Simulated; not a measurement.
# SnTiPtNaNbO3, a composed functional: a self-consistent calculation at fixed positions

Program: an electronic-structure code (development build), plane waves with its own PAW datasets. The cell is a stack of two films. It was generated, and needn't be a real material.

## Input

Lengths are in Å, energies in eV and positions fractional. Keys for the starting density, mixing and convergence are left out.

```yaml
crystal:
  lattice:
    - [4.189557, 0.005375, 0.003236]
    - [-1.109406, -3.904974, -0.00027]
    - [0.006068, -0.001177, 7.852738]
  atoms:
    - { symbol: Sn, position: [0.584263, 0.596485, 0.360059] }
    - { symbol: Ti, position: [0.910849, 0.2689, 0.110928] }
    - { symbol: Pt, position: [0.258082, 0.945804, 0.234191] }
    - { symbol: Na, position: [0.929605, 0.408965, 0.641108] }
    - { symbol: Nb, position: [0.467047, 0.948599, 0.873231] }
    - { symbol: O, position: [0.461316, 0.911916, 0.631091] }
    - { symbol: O, position: [0.446463, 0.42856, 0.869923] }
    - { symbol: O, position: [0.949695, 0.920394, 0.87307] }
kpoints:
  mp_grid: { grid: [5, 5, 3], shift: [0.5, 0.5, 0.0] }
magnetization:
  spin_polarized: false
scf:
  occupations: { method: fermi_dirac }
  lower_state_search: "off"
hamiltonian:
  pseudopotentials: { kind: paw }
  xc: { exchange: { rpw86: 0.36, b88: 0.64 }, correlation: pbe }
basis:
  ecutwfc: 420
```

## Result

- Free energy: -28922.6651 eV per cell, -3615.3331 eV per atom (its zero depends on the PAW datasets)
- Energy extrapolated to zero smearing: -28922.5729 eV per cell
- Valence electrons: 84
- k-points at the start of the run: 38
- Spin: not polarised

Electrons near each atom are the smooth valence density's integral over a sphere (radii in Å: Sn 1.40, Ti 1.40, Pt 1.40, Na 1.40, Nb 1.40, O 0.95). The spheres may overlap, only waves up to 11 Å⁻¹ are summed, and the values aren't ionic charges.

| Atom | Electrons |
|---|---|
| Sn 1 | 12.37 |
| Ti 2 | 10.85 |
| Pt 3 | 17.20 |
| Na 4 | 8.31 |
| Nb 5 | 11.81 |
| O 6 | 5.63 |
| O 7 | 5.70 |
| O 8 | 5.66 |

Long-wave Fourier components of the smooth valence density, as its integral over the cell times exp(-iG·r), in electrons:

| h k l | d, Å | Re | Im |
|---|---|---|---|
| 0 0 1 | 7.853 | 8.72 | -5.98 |
| 1 0 0 | 4.029 | -8.75 | -3.68 |
| 0 0 2 | 3.926 | -16.0 | 4.87 |
| 0 1 0 | 3.904 | 9.58 | 3.07 |
| 1 0 1 | 3.587 | -2.04 | -4.95 |
| 1 0 -1 | 3.582 | 10.5 | -1.40 |
| 0 1 1 | 3.496 | 13.4 | -8.07 |
| 0 1 -1 | 3.495 | 9.18 | -4.92 |
| 1 -1 0 | 3.291 | -9.88 | -2.43 |
| 1 -1 1 | 3.036 | -7.68 | -4.63 |
| 1 -1 -1 | 3.034 | 6.73 | 6.86 |
| 1 0 2 | 2.814 | 2.87 | -10.2 |
| 1 0 -2 | 2.810 | 1.43 | 29.2 |
| 0 1 2 | 2.769 | -20.8 | -4.69 |

This state isn't known to be the ground state.
